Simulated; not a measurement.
# PtMn, PBE: a self-consistent calculation at fixed positions

Program: an electronic-structure code (development build), plane waves with its own PAW datasets. The system is an isolated atom, molecule or cluster in a periodic box.

## Input

Lengths are in Å, energies in eV and positions fractional. Keys for the starting density, mixing and convergence are left out.

```yaml
crystal:
  lattice:
    - [8.727748, 0.0, 0.0]
    - [0.0, 10.889536, 0.0]
    - [0.0, 0.0, 9.122577]
  atoms:
    - { symbol: Pt, position: [0.638646, 0.137598, 0.237072] }
    - { symbol: Mn, position: [0.806061, 0.334117, 0.44254] }
kpoints:
  mp_grid: { grid: [1, 1, 1], shift: [0.0, 0.0, 0.0] }
magnetization:
  spin_polarized: false
scf:
  occupations: { method: fermi_dirac }
  lower_state_search: "off"
hamiltonian:
  pseudopotentials: { kind: paw }
  xc: pbe
basis:
  ecutwfc: 420
```

## Result

- Free energy: -16410.2865 eV per cell, -8205.1432 eV per atom (its zero depends on the PAW datasets)
- Energy extrapolated to zero smearing: -16409.8702 eV per cell
- Valence electrons: 33
- k-points at the start of the run: 1
- Spin: not polarised

Electrons near each atom are the smooth valence density's integral over a sphere (radii in Å: Pt 1.40, Mn 1.40). The spheres may overlap, only waves up to 11 Å⁻¹ are summed, and the values aren't ionic charges.

| Atom | Electrons |
|---|---|
| Pt 1 | 16.51 |
| Mn 2 | 13.65 |

Long-wave Fourier components of the smooth valence density, as its integral over the cell times exp(-iG·r), in electrons:

| h k l | d, Å | Re | Im |
|---|---|---|---|
| 0 1 0 | 10.889 | 4.14 | -25.7 |
| 0 0 1 | 9.123 | -11.8 | -22.1 |
| 1 0 0 | 8.728 | -6.14 | 26.2 |
| 0 1 1 | 6.993 | -9.56 | 1.94 |
| 0 1 -1 | 6.993 | 23.8 | 18.1 |
| 1 1 0 | 6.810 | 11.5 | 5.69 |
| 1 -1 0 | 6.810 | -29.6 | -2.28 |
| 1 0 1 | 6.306 | 11.7 | -2.21 |
| 1 0 -1 | 6.306 | -21.8 | -19.4 |
| 1 1 1 | 5.457 | 3.94 | 4.84 |
| 1 1 -1 | 5.457 | -19.1 | 16.1 |
| 1 -1 1 | 5.457 | 10.0 | 22.0 |
| 1 -1 -1 | 5.457 | 11.5 | -17.7 |
| 0 2 0 | 5.445 | -9.03 | -3.85 |

This state isn't known to be the ground state.
